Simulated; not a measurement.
# O12H2P2, r2SCAN: a self-consistent calculation at fixed positions

Program: an electronic-structure code (development build), plane waves with its own PAW datasets. The cell is a slab in vacuum. It was generated, and needn't be a real material.

## Input

Lengths are in Å, energies in eV and positions fractional. Keys for the starting density, mixing and convergence are left out.

```yaml
crystal:
  lattice:
    - [3.896753, 0.0, 0.0]
    - [-0.080066, 6.104763, 0.0]
    - [0.0, 0.0, 22.43094306]
  atoms:
    - { symbol: O, position: [0.155091, 0.175948, 0.48093093] }
    - { symbol: O, position: [0.842634, 0.677662, 0.5194867] }
    - { symbol: O, position: [0.162069, 0.820685, 0.37894082] }
    - { symbol: O, position: [0.83557, 0.310228, 0.62105918] }
    - { symbol: H, position: [0.166532, 0.001606, 0.4299299] }
    - { symbol: H, position: [0.838712, 0.496323, 0.56975184] }
    - { symbol: P, position: [0.495744, 0.993396, 0.569323] }
    - { symbol: P, position: [0.505443, 0.496994, 0.43050666] }
    - { symbol: O, position: [0.704237, 0.340762, 0.4512754] }
    - { symbol: O, position: [0.293939, 0.570059, 0.47354357] }
    - { symbol: O, position: [0.696752, 0.655798, 0.40820114] }
    - { symbol: O, position: [0.304017, 0.417776, 0.38651122] }
    - { symbol: O, position: [0.299235, 0.840179, 0.5477967] }
    - { symbol: O, position: [0.696847, 0.073063, 0.52584605] }
    - { symbol: O, position: [0.286004, 0.150395, 0.5921627] }
    - { symbol: O, position: [0.700399, 0.913586, 0.61416565] }
kpoints:
  mp_grid: { grid: [5, 3, 1], shift: [0.0, 0.5, 0.0] }
magnetization:
  spin_polarized: false
scf:
  occupations: { method: fermi_dirac }
  lower_state_search: "off"
hamiltonian:
  pseudopotentials: { kind: paw }
  xc: r2scan
efield:
  axis: 3
  dipole_correction: true
basis:
  ecutwfc: 500
```

## Result

- Free energy: -8322.1940 eV per cell, -520.1371 eV per atom (its zero depends on the PAW datasets)
- Energy extrapolated to zero smearing: -8321.8499 eV per cell
- Valence electrons: 84
- k-points at the start of the run: 8
- Spin: not polarised

Electrons near each atom are the smooth valence density's integral over a sphere (radii in Å: O 0.95, H 0.66, P 1.39). The spheres may overlap, only waves up to 11 Å⁻¹ are summed, and the values aren't ionic charges.

| Atom | Electrons |
|---|---|
| O 1 | 5.16 |
| O 2 | 5.16 |
| O 3 | 5.13 |
| O 4 | 5.13 |
| H 5 | 0.41 |
| H 6 | 0.40 |
| P 7 | 14.33 |
| P 8 | 14.61 |
| O 9 | 5.98 |
| O 10 | 5.93 |
| O 11 | 5.96 |
| O 12 | 5.92 |
| O 13 | 6.03 |
| O 14 | 5.95 |
| O 15 | 5.88 |
| O 16 | 5.88 |

Long-wave Fourier components of the smooth valence density, as its integral over the cell times exp(-iG·r), in electrons:

| h k l | d, Å | Re | Im |
|---|---|---|---|
| 0 0 1 | 22.431 | -73.2 | -0.02 |
| 0 0 2 | 11.216 | 46.0 | 0.07 |
| 0 0 3 | 7.477 | -14.7 | -0.14 |
| 0 1 0 | 6.105 | 0.40 | 0.10 |
| 0 1 1 | 5.891 | 4.62 | 11.9 |
| 0 1 -1 | 5.891 | -5.22 | -12.1 |
| 0 0 4 | 5.608 | -8.09 | 0.19 |
| 0 1 2 | 5.362 | -6.32 | -20.2 |
| 0 1 -2 | 5.362 | 6.41 | 20.3 |
| 0 1 3 | 4.729 | 3.10 | 22.5 |
| 0 1 -3 | 4.729 | -2.74 | -22.5 |
| 0 0 5 | 4.486 | 15.6 | -0.16 |
| 0 1 4 | 4.130 | 3.77 | -19.1 |
| 0 1 -4 | 4.130 | -4.24 | 19.0 |

This state isn't known to be the ground state.
